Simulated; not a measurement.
# BeTe, PBE: a self-consistent calculation at fixed positions

Program: an electronic-structure code (development build), plane waves with its own PAW datasets. The cell is a known structure type with other elements put in, then strained and with its atoms displaced. It was generated, and needn't be a real material.

## Input

Lengths are in Å, energies in eV and positions fractional. Keys for the starting density, mixing and convergence are left out.

```yaml
crystal:
  lattice:
    - [-0.001289, 2.773505, 2.759277]
    - [2.77411, -0.005202, 2.763189]
    - [2.76214, 2.765446, 0.006769]
  atoms:
    - { symbol: Be, position: [0.013505, 0.995084, 0.983257] }
    - { symbol: Te, position: [0.211754, 0.261272, 0.287865] }
kpoints:
  mp_grid: { grid: [6, 6, 6], shift: [0.5, 0.0, 0.0] }
magnetization:
  spin_polarized: false
scf:
  occupations: { method: fermi_dirac }
  lower_state_search: "off"
hamiltonian:
  pseudopotentials: { kind: paw }
  xc: pbe
basis:
  ecutwfc: 420
```

## Result

- Free energy: -7073.2094 eV per cell, -3536.6047 eV per atom (its zero depends on the PAW datasets)
- Energy extrapolated to zero smearing: -7073.2094 eV per cell
- Valence electrons: 18
- k-points at the start of the run: 108
- Spin: not polarised

Electrons near each atom are the smooth valence density's integral over a sphere (radii in Å: Be 1.31, Te 1.40). The spheres may overlap, only waves up to 11 Å⁻¹ are summed, and the values aren't ionic charges.

| Atom | Electrons |
|---|---|
| Be 1 | 2.10 |
| Te 2 | 14.35 |

Long-wave Fourier components of the smooth valence density, as its integral over the cell times exp(-iG·r), in electrons:

| h k l | d, Å | Re | Im |
|---|---|---|---|
| 0 1 0 | 3.202 | -0.02 | -9.92 |
| 1 0 0 | 3.196 | 3.03 | -9.69 |
| 1 1 1 | 3.194 | 1.35 | 9.94 |
| 0 0 1 | 3.184 | -1.67 | -9.57 |
| 1 0 1 | 2.772 | -8.32 | -0.01 |
| 0 1 1 | 2.769 | -7.90 | 2.73 |
| 1 1 0 | 2.758 | -8.16 | -1.50 |
| 1 -1 0 | 1.964 | 5.60 | 1.76 |
| 1 2 1 | 1.958 | 5.77 | -0.80 |
| 2 1 1 | 1.956 | 5.78 | 0.98 |
| 1 1 2 | 1.954 | 5.50 | -1.72 |
| 0 1 -1 | 1.954 | 5.66 | 0.94 |
| 1 0 -1 | 1.950 | 5.14 | 2.62 |
| 0 2 1 | 1.673 | 1.63 | 4.25 |

This state isn't known to be the ground state.
